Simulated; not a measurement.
# Se8RbCr5, r2SCAN: a self-consistent calculation at fixed positions

Program: an electronic-structure code (development build), plane waves with its own PAW datasets. The cell is disordered. It was generated, and needn't be a real material.

## Input

Lengths are in Å, energies in eV and positions fractional. Keys for the starting density, mixing and convergence are left out.

```yaml
crystal:
  lattice:
    - [7.153785, 0.664938, 0.544552]
    - [-0.230361, 6.413348, -0.731749]
    - [0.88162, -0.224697, 6.675134]
  atoms:
    - { symbol: Se, position: [0.842301, 0.144383, 0.455494] }
    - { symbol: Se, position: [0.018355, 0.828372, 0.547871] }
    - { symbol: Rb, position: [0.000471, 0.772267, 0.021331] }
    - { symbol: Se, position: [0.702436, 0.433349, 0.147208] }
    - { symbol: Se, position: [0.24677, 0.49071, 0.25117] }
    - { symbol: Se, position: [0.543257, 0.837167, 0.159553] }
    - { symbol: Se, position: [0.900092, 0.182555, 0.831098] }
    - { symbol: Se, position: [0.22477, 0.19684, 0.944818] }
    - { symbol: Se, position: [0.039634, 0.440602, 0.598273] }
    - { symbol: Cr, position: [0.655636, 0.888369, 0.76392] }
    - { symbol: Cr, position: [0.390249, 0.746508, 0.533281] }
    - { symbol: Cr, position: [0.490949, 0.310977, 0.482227] }
    - { symbol: Cr, position: [0.220757, 0.0878, 0.320956] }
    - { symbol: Cr, position: [0.444812, 0.541839, 0.877804] }
kpoints:
  mp_grid: { grid: [3, 3, 3], shift: [0.0, 0.0, 0.5] }
magnetization:
  spin_polarized: false
scf:
  occupations: { method: fermi_dirac, width: 0.028 }
  lower_state_search: "off"
hamiltonian:
  pseudopotentials: { kind: paw }
  xc: r2scan
basis:
  ecutwfc: 500
```

## Result

- Free energy: -64002.6720 eV per cell, -4571.6194 eV per atom (its zero depends on the PAW datasets)
- Energy extrapolated to zero smearing: -64002.6474 eV per cell
- Valence electrons: 207
- k-points at the start of the run: 14
- Spin: not polarised

Electrons near each atom are the smooth valence density's integral over a sphere (radii in Å: Se 1.40, Rb 1.40, Cr 1.40). The spheres may overlap, only waves up to 11 Å⁻¹ are summed, and the values aren't ionic charges.

| Atom | Electrons |
|---|---|
| Se 1 | 15.08 |
| Se 2 | 15.16 |
| Rb 3 | 7.55 |
| Se 4 | 14.92 |
| Se 5 | 15.10 |
| Se 6 | 15.00 |
| Se 7 | 15.10 |
| Se 8 | 14.96 |
| Se 9 | 15.05 |
| Cr 10 | 12.87 |
| Cr 11 | 12.92 |
| Cr 12 | 12.87 |
| Cr 13 | 13.04 |
| Cr 14 | 12.89 |

Long-wave Fourier components of the smooth valence density, as its integral over the cell times exp(-iG·r), in electrons:

| h k l | d, Å | Re | Im |
|---|---|---|---|
| 1 0 0 | 7.034 | 0.83 | -10.8 |
| 0 0 1 | 6.510 | -15.3 | -1.91 |
| 0 1 0 | 6.365 | -3.03 | -12.2 |
| 1 0 1 | 5.378 | -28.7 | 22.0 |
| 0 1 -1 | 4.975 | -4.59 | -9.66 |
| 1 1 0 | 4.921 | 14.1 | -6.86 |
| 1 -1 0 | 4.541 | 12.6 | 33.4 |
| 1 0 -1 | 4.342 | -2.71 | -10.4 |
| 1 -1 1 | 4.265 | 0.78 | 2.41 |
| 0 1 1 | 4.220 | -8.29 | 6.63 |
| 1 1 1 | 3.967 | -20.6 | -19.0 |
| 1 1 -1 | 3.885 | -9.14 | -21.1 |
| 2 0 0 | 3.517 | 9.66 | 1.35 |
| 2 0 1 | 3.411 | -34.1 | 15.8 |

This state isn't known to be the ground state.
